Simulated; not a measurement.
# Na2Cu2Te2, r2SCAN with spin-orbit coupling: a self-consistent calculation at fixed positions

Program: an electronic-structure code (development build), plane waves with its own PAW datasets. The cell is a crystal's, with a point defect. It was generated, and needn't be a real material.

## Input

Lengths are in Å, energies in eV and positions fractional. Keys for the starting density, mixing and convergence are left out.

```yaml
crystal:
  lattice:
    - [4.267102, -0.015237, 0.034084]
    - [-0.015237, 4.239903, -0.02688]
    - [0.055327, -0.043633, 6.827944]
  atoms:
    - { symbol: Na, position: [0.787749, 0.252069, 0.480814] }
    - { symbol: Cu, position: [0.301186, 0.824495, 0.504295] }
    - { symbol: Na, position: [0.228421, 0.297349, 0.162851] }
    - { symbol: Cu, position: [0.755998, 0.781104, 0.830883] }
    - { symbol: Te, position: [0.2898, 0.27302, 0.730015] }
    - { symbol: Te, position: [0.74892, 0.779298, 0.278246] }
kpoints:
  mp_grid: { grid: [4, 4, 3], shift: [0.5, 0.5, 0.5] }
magnetization:
  noncollinear: true
  spin_orbit: true
scf:
  occupations: { method: fermi_dirac }
hamiltonian:
  pseudopotentials: { kind: paw_fr }
  xc: r2scan
basis:
  ecutwfc: 500
```

## Result

- Free energy: -30203.7947 eV per cell, -5033.9658 eV per atom (its zero depends on the PAW datasets)
- Energy extrapolated to zero smearing: -30203.7918 eV per cell
- Valence electrons: 88
- k-points at the start of the run: 24
- Spin: spinor wavefunctions, with every site's spin moment under 0.01 μB

Electrons near each atom are the smooth valence density's integral over a sphere (radii in Å: Na 1.40, Cu 1.40, Te 1.40). The spheres may overlap, only waves up to 11 Å⁻¹ are summed, and the values aren't ionic charges.

| Atom | Electrons |
|---|---|
| Na 1 | 8.86 |
| Cu 2 | 18.72 |
| Na 3 | 8.36 |
| Cu 4 | 18.06 |
| Te 5 | 14.28 |
| Te 6 | 14.37 |

Long-wave Fourier components of the smooth valence density, as the integral over the cell of the density times exp(-iG·r), in electrons:

| h k l | d, Å | Re | Im |
|---|---|---|---|
| 0 0 1 | 6.827 | -17.4 | 8.16 |
| 1 0 0 | 4.267 | -4.89 | 1.17 |
| 0 1 0 | 4.240 | 8.82 | 16.1 |
| 1 0 1 | 3.644 | 7.32 | 8.13 |
| 0 1 -1 | 3.622 | -7.60 | -4.67 |
| 1 0 -1 | 3.592 | 1.71 | 14.6 |
| 0 1 1 | 3.581 | -6.02 | -2.41 |
| 0 0 2 | 3.413 | -9.10 | 8.79 |
| 1 -1 0 | 3.018 | 18.2 | 5.24 |
| 1 1 0 | 2.997 | -22.0 | -2.33 |
| 1 -1 1 | 2.781 | 30.5 | 10.7 |
| 1 1 1 | 2.746 | -27.0 | 6.37 |
| 1 1 -1 | 2.742 | -19.7 | 19.5 |
| 1 -1 -1 | 2.740 | 24.1 | -4.74 |

This state isn't known to be the ground state.
